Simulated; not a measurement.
# Cd2N4Br4, a composed functional: a self-consistent calculation at fixed positions

Program: an electronic-structure code (development build), plane waves with its own PAW datasets. The cell is strained, with displaced atoms. It was generated, and needn't be a real material.

## Input

Lengths are in Å, energies in eV and positions fractional. Keys for the starting density, mixing and convergence are left out.

```yaml
crystal:
  lattice:
    - [4.324862, 4.347571, 0.025453]
    - [4.326072, -4.348781, 0.008847]
    - [-0.033136, -0.016042, -8.349233]
  atoms:
    - { symbol: Cd, position: [0.948278, 0.025557, 0.029453] }
    - { symbol: Cd, position: [0.017569, 0.999696, 0.496435] }
    - { symbol: "N", position: [0.255649, 0.776159, 0.00945] }
    - { symbol: "N", position: [0.279942, 0.715107, 0.47436] }
    - { symbol: "N", position: [0.784575, 0.274459, 0.001353] }
    - { symbol: "N", position: [0.721454, 0.206984, 0.51688] }
    - { symbol: Br, position: [0.248716, 0.219188, 0.265725] }
    - { symbol: Br, position: [0.206029, 0.237023, 0.751299] }
    - { symbol: Br, position: [0.767454, 0.741284, 0.244255] }
    - { symbol: Br, position: [0.747851, 0.752488, 0.756564] }
kpoints:
  mp_grid: { grid: [3, 3, 2], shift: [0.0, 0.5, 0.5] }
magnetization:
  spin_polarized: false
scf:
  occupations: { method: fermi_dirac }
  lower_state_search: "off"
hamiltonian:
  pseudopotentials: { kind: paw }
  xc: { exchange: rpw86, correlation: pbe }
basis:
  ecutwfc: 420
```

## Result

- Free energy: -29406.3968 eV per cell, -2940.6397 eV per atom (its zero depends on the PAW datasets)
- Energy extrapolated to zero smearing: -29405.8952 eV per cell
- Valence electrons: 88
- k-points at the start of the run: 9
- Spin: not polarised

Electrons near each atom are the smooth valence density's integral over a sphere (radii in Å: Cd 1.40, N 1.02, Br 1.40). The spheres may overlap, only waves up to 11 Å⁻¹ are summed, and the values aren't ionic charges.

| Atom | Electrons |
|---|---|
| Cd 1 | 18.96 |
| Cd 2 | 18.60 |
| N 3 | 4.08 |
| N 4 | 4.09 |
| N 5 | 4.39 |
| N 6 | 4.14 |
| Br 7 | 5.85 |
| Br 8 | 5.82 |
| Br 9 | 5.84 |
| Br 10 | 5.78 |

Long-wave Fourier components of the smooth valence density, as its integral over the cell times exp(-iG·r), in electrons:

| h k l | d, Å | Re | Im |
|---|---|---|---|
| 0 0 1 | 8.349 | -0.31 | -4.37 |
| 0 1 0 | 6.134 | 36.8 | -2.66 |
| 1 0 0 | 6.132 | 35.7 | 3.84 |
| 1 0 -1 | 4.962 | 1.87 | 10.5 |
| 0 1 -1 | 4.950 | -1.75 | 1.51 |
| 0 1 1 | 4.936 | 0.12 | -5.28 |
| 1 0 1 | 4.923 | 0.67 | 5.30 |
| 1 -1 0 | 4.348 | 32.3 | 6.82 |
| 1 1 0 | 4.325 | 29.6 | -1.75 |
| 0 0 2 | 4.175 | 28.8 | -4.16 |
| 1 -1 -1 | 3.863 | -1.59 | 9.09 |
| 1 1 -1 | 3.853 | -1.23 | 3.69 |
| 1 -1 1 | 3.850 | -3.17 | 4.35 |
| 1 1 1 | 3.828 | 0.81 | -3.18 |

This state isn't known to be the ground state.
